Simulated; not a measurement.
# Pb2Pd2O4, PBE: a self-consistent calculation at fixed positions

Program: an electronic-structure code (development build), plane waves with its own PAW datasets. The cell is strained, with displaced atoms. It was generated, and needn't be a real material.

## Input

Lengths are in Å, energies in eV and positions fractional. Keys for the starting density, mixing and convergence are left out.

```yaml
crystal:
  lattice:
    - [-0.045343, -0.082405, 4.672069]
    - [4.694805, -2.758982, 2.338313]
    - [4.778891, 2.826072, -2.430361]
  atoms:
    - { symbol: Pb, position: [0.047526, 0.708183, 0.264132] }
    - { symbol: Pb, position: [0.934285, 0.252614, 0.714651] }
    - { symbol: Pd, position: [0.492299, 0.974704, 0.536246] }
    - { symbol: Pd, position: [0.501943, 0.49057, 0.999427] }
    - { symbol: O, position: [0.021822, 0.330662, 0.34733] }
    - { symbol: O, position: [0.553731, 0.134591, 0.152285] }
    - { symbol: O, position: [0.982873, 0.660231, 0.617982] }
    - { symbol: O, position: [0.525479, 0.856027, 0.843015] }
kpoints:
  mp_grid: { grid: [5, 4, 4], shift: [0.5, 0.0, 0.5] }
magnetization:
  spin_polarized: false
scf:
  occupations: { method: fermi_dirac }
  lower_state_search: "off"
hamiltonian:
  pseudopotentials: { kind: paw }
  xc: pbe
basis:
  ecutwfc: 420
```

## Result

- Free energy: -40022.4845 eV per cell, -5002.8106 eV per atom (its zero depends on the PAW datasets)
- Energy extrapolated to zero smearing: -40022.4740 eV per cell
- Valence electrons: 88
- k-points at the start of the run: 40
- Spin: not polarised

Electrons near each atom are the smooth valence density's integral over a sphere (radii in Å: Pb 1.40, Pd 1.40, O 0.95). The spheres may overlap, only waves up to 11 Å⁻¹ are summed, and the values aren't ionic charges.

| Atom | Electrons |
|---|---|
| Pb 1 | 12.06 |
| Pb 2 | 11.90 |
| Pd 3 | 18.07 |
| Pd 4 | 17.46 |
| O 5 | 5.72 |
| O 6 | 5.58 |
| O 7 | 5.62 |
| O 8 | 5.79 |

Long-wave Fourier components of the smooth valence density, as the integral over the cell of the density times exp(-iG·r), in electrons:

| h k l | d, Å | Re | Im |
|---|---|---|---|
| 0 0 1 | 4.784 | -3.82 | 2.47 |
| 0 1 1 | 4.736 | -15.3 | 3.37 |
| 0 1 0 | 4.728 | -1.67 | 1.13 |
| 1 0 -1 | 4.220 | -8.72 | 6.45 |
| 1 1 0 | 4.157 | -7.51 | -0.17 |
| 1 1 -1 | 3.623 | 7.66 | 5.48 |
| 1 0 0 | 3.500 | -9.43 | 2.62 |
| 1 0 -2 | 2.911 | -35.4 | -4.28 |
| 1 2 0 | 2.845 | -35.7 | -9.76 |
| 1 -1 -1 | 2.822 | 32.8 | -1.22 |
| 1 1 1 | 2.807 | 35.7 | 2.62 |
| 0 1 2 | 2.754 | -3.16 | -3.01 |
| 0 1 -1 | 2.750 | -17.3 | -6.01 |
| 0 2 1 | 2.722 | -1.20 | 0.57 |

This state isn't known to be the ground state.
